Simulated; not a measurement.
# Ge2YbRh2, r2SCAN: a self-consistent calculation at fixed positions

Program: an electronic-structure code (development build), plane waves with its own PAW datasets. The cell matches entry 1538027 of the Crystallography Open Database, at 0.975 times its volume per atom.

## Input

Lengths are in Å, energies in eV and positions fractional. Keys for the starting density, mixing and convergence are left out.

```yaml
crystal:
  lattice:
    - [0.0, 4.028004, 0.0]
    - [4.028004, 0.0, 0.0]
    - [2.014002, 2.014002, -4.990381]
  atoms:
    - { symbol: Ge, position: [0.375, 0.375, 0.25] }
    - { symbol: Ge, position: [0.625, 0.625, 0.75] }
    - { symbol: Yb, position: [0.0, 0.0, 0.0] }
    - { symbol: Rh, position: [0.75, 0.25, 0.5] }
    - { symbol: Rh, position: [0.25, 0.75, 0.5] }
kpoints:
  mp_grid: { grid: [5, 5, 4], shift: [0.5, 0.5, 0.0] }
magnetization:
  spin_polarized: false
scf:
  occupations: { method: fermi_dirac }
  lower_state_search: standard
hamiltonian:
  pseudopotentials: { kind: paw }
  xc: r2scan
basis:
  ecutwfc: 500
```

## Result

- Free energy: -35246.5030 eV per cell, -7049.3006 eV per atom (its zero depends on the PAW datasets)
- Energy extrapolated to zero smearing: -35246.4423 eV per cell
- Valence electrons: 86
- k-points at the start of the run: 33
- Spin: not polarised

Electrons near each atom are the smooth valence density's integral over a sphere (radii in Å: Ge 1.40, Yb 1.40, Rh 1.40). The spheres may overlap, only waves up to 11 Å⁻¹ are summed, and the values aren't ionic charges.

| Atom | Electrons |
|---|---|
| Ge 1 | 13.67 |
| Ge 2 | 13.67 |
| Yb 3 | 22.07 |
| Rh 4 | 16.70 |
| Rh 5 | 16.70 |

Long-wave Fourier components of the smooth valence density, as its integral over the cell times exp(-iG·r), in electrons:

| h k l | d, Å | Re | Im |
|---|---|---|---|
| 0 0 1 | 4.990 | -8.12 | 0.00 |
| 0 1 0 | 3.735 | 3.10 | 0.00 |
| 0 1 1 | 3.735 | 3.10 | 0.00 |
| 1 0 0 | 3.735 | 3.10 | 0.00 |
| 1 0 1 | 3.735 | 3.10 | 0.00 |
| 1 1 1 | 2.848 | 14.2 | 0.00 |
| 1 -1 0 | 2.848 | 14.2 | 0.00 |
| 0 1 2 | 2.565 | 27.3 | 0.00 |
| 0 1 -1 | 2.565 | 27.3 | 0.00 |
| 1 0 2 | 2.565 | 27.3 | 0.00 |
| 1 0 -1 | 2.565 | 27.3 | 0.00 |
| 0 0 2 | 2.495 | 14.9 | 0.00 |
| 1 1 0 | 2.474 | 32.2 | 0.00 |
| 1 1 2 | 2.474 | 32.2 | 0.00 |

This state isn't known to be the ground state.
